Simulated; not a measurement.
# CoFe, PBE: a self-consistent calculation at fixed positions

Program: an electronic-structure code (development build), plane waves with its own PAW datasets. The cell is a known structure type with other elements put in, at an estimated volume. It was generated, and needn't be a real material.

## Input

Lengths are in Å, energies in eV and positions fractional. Keys for the starting density, mixing and convergence are left out.

```yaml
crystal:
  lattice:
    - [2.741399, 0.0, 0.0]
    - [0.0, 2.741399, 0.0]
    - [0.0, 0.0, 2.741399]
  atoms:
    - { symbol: Co, position: [0.0, 0.0, 0.0], spin: 1.73, spin_axis: [-0.77148, 0.46538, -0.43386] }
    - { symbol: Fe, position: [0.5, 0.5, 0.5], spin: 2.3, spin_axis: [0.48317, -0.26751, -0.83366] }
kpoints:
  mp_grid: { grid: [7, 7, 7], shift: [0.0, 0.0, 0.0] }
magnetization:
  noncollinear: true
  spin_orbit: false
scf:
  occupations: { method: fermi_dirac, width: 0.106 }
hamiltonian:
  pseudopotentials: { kind: paw }
  xc: pbe
basis:
  ecutwfc: 420
```

## Result

The moments were held by a constraint that the input above leaves out: spin_locking {"lock_directions": true}.

- Free energy: -9605.9973 eV per cell, -4802.9987 eV per atom (its zero depends on the PAW datasets)
- Energy extrapolated to zero smearing: -9605.9205 eV per cell
- Valence electrons: 33
- k-points at the start of the run: 20
- Spin: spinor wavefunctions
- Total spin moment of the cell: about (0.3, -0.1, -2.1) μB

Electrons near each atom are the smooth valence density's integral over a sphere (radii in Å: Co 1.39, Fe 1.40). The spheres may overlap, only waves up to 11 Å⁻¹ are summed, and the values aren't ionic charges. The spin moments are the program's own, under a smooth weight round each atom that overlaps its neighbours', so an atom can show some of a neighbour's spin and they needn't add up to the total.

| Atom | Electrons | Spin moment (x, y, z), μB |
|---|---|---|
| Co 1 | 17.29 | -0.67, 0.40, -0.46 |
| Fe 2 | 16.22 | 0.96, -0.53, -1.68 |

Long-wave Fourier components of the smooth valence density, as its integral over the cell times exp(-iG·r), in electrons:

| h k l | d, Å | Re | Im |
|---|---|---|---|
| 0 0 1 | 2.741 | 1.17 | 0.00 |
| 0 1 0 | 2.741 | 1.17 | 0.00 |
| 1 0 0 | 2.741 | 1.17 | 0.00 |
| 0 1 1 | 1.938 | 17.3 | 0.00 |
| 0 1 -1 | 1.938 | 17.3 | 0.00 |
| 1 0 1 | 1.938 | 17.3 | 0.00 |
| 1 0 -1 | 1.938 | 17.3 | 0.00 |
| 1 1 0 | 1.938 | 17.3 | 0.00 |
| 1 -1 0 | 1.938 | 17.3 | 0.00 |
| 1 1 1 | 1.583 | 1.13 | 0.00 |
| 1 1 -1 | 1.583 | 1.13 | 0.00 |
| 1 -1 1 | 1.583 | 1.13 | 0.00 |
| 1 -1 -1 | 1.583 | 1.13 | 0.00 |
| 0 0 2 | 1.371 | 11.4 | 0.00 |
